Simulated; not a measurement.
# Tb2Hg2, PBE +U: a self-consistent calculation at fixed positions

Program: an electronic-structure code (development build), plane waves with its own PAW datasets. The cell is a crystal's, with a point defect. It was generated, and needn't be a real material.

## Input

Lengths are in Å, energies in eV and positions fractional. Keys for the starting density, mixing and convergence are left out.

```yaml
crystal:
  lattice:
    - [7.457527, -0.014175, 0.04694]
    - [-0.007088, 3.742811, 0.009025]
    - [0.02347, 0.009025, 3.7588]
  atoms:
    - { symbol: Tb, position: [0.261815, 0.442975, 0.481199] }
    - { symbol: Hg, position: [0.748721, 0.464501, 0.514564] }
    - { symbol: Tb, position: [0.004636, 0.002106, 0.945902] }
    - { symbol: Hg, position: [0.490214, 0.942134, 0.996254] }
kpoints:
  mp_grid: { grid: [3, 5, 5], shift: [0.5, 0.5, 0.0] }
magnetization:
  spin_polarized: false
scf:
  occupations: { method: fermi_dirac }
hamiltonian:
  pseudopotentials: { kind: paw }
  xc: pbe
  hubbard:
    projectors: all-electron-ortho-atomic
    sites: [{ species: Tb, l: f, u_eff: 3.63 }]
basis:
  ecutwfc: 420
```

## Result

- Free energy: -47502.2542 eV per cell, -11875.5635 eV per atom (its zero depends on the PAW datasets)
- Energy extrapolated to zero smearing: -47502.1220 eV per cell
- Valence electrons: 78
- k-points at the start of the run: 38
- Spin: not polarised

Electrons near each atom are the smooth valence density's integral over a sphere (radii in Å: Tb 1.40, Hg 1.40). The spheres may overlap, only waves up to 11 Å⁻¹ are summed, and the values aren't ionic charges.

| Atom | Electrons |
|---|---|
| Tb 1 | 16.91 |
| Hg 2 | 18.57 |
| Tb 3 | 16.88 |
| Hg 4 | 18.60 |

Eigenvalues of the Hubbard occupation matrices (for one spin):

- Tb 1 4f: 0.02 0.02 0.22 1.00 1.00 1.00 1.00
- Tb 3 4f: 0.01 0.02 0.23 1.00 1.00 1.00 1.00

Long-wave Fourier components of the smooth valence density, as its integral over the cell times exp(-iG·r), in electrons:

| h k l | d, Å | Re | Im |
|---|---|---|---|
| 1 0 0 | 7.457 | -2.57 | -0.41 |
| 0 0 1 | 3.759 | -0.63 | 4.59 |
| 0 1 0 | 3.743 | 0.25 | -2.95 |
| 2 0 0 | 3.728 | -0.01 | 2.73 |
| 1 0 1 | 3.373 | -3.39 | 1.59 |
| 1 -1 0 | 3.350 | 1.83 | 1.90 |
| 1 1 0 | 3.340 | -0.32 | -7.43 |
| 1 0 -1 | 3.340 | 1.77 | -6.33 |
| 2 0 1 | 2.664 | 42.8 | 3.38 |
| 0 1 1 | 2.659 | 40.5 | 13.8 |
| 2 -1 0 | 2.647 | 41.3 | -10.5 |
| 0 1 -1 | 2.646 | 40.8 | 6.03 |
| 2 1 0 | 2.636 | 41.0 | 9.20 |
| 2 0 -1 | 2.631 | 41.5 | -4.49 |

This state isn't known to be the ground state.
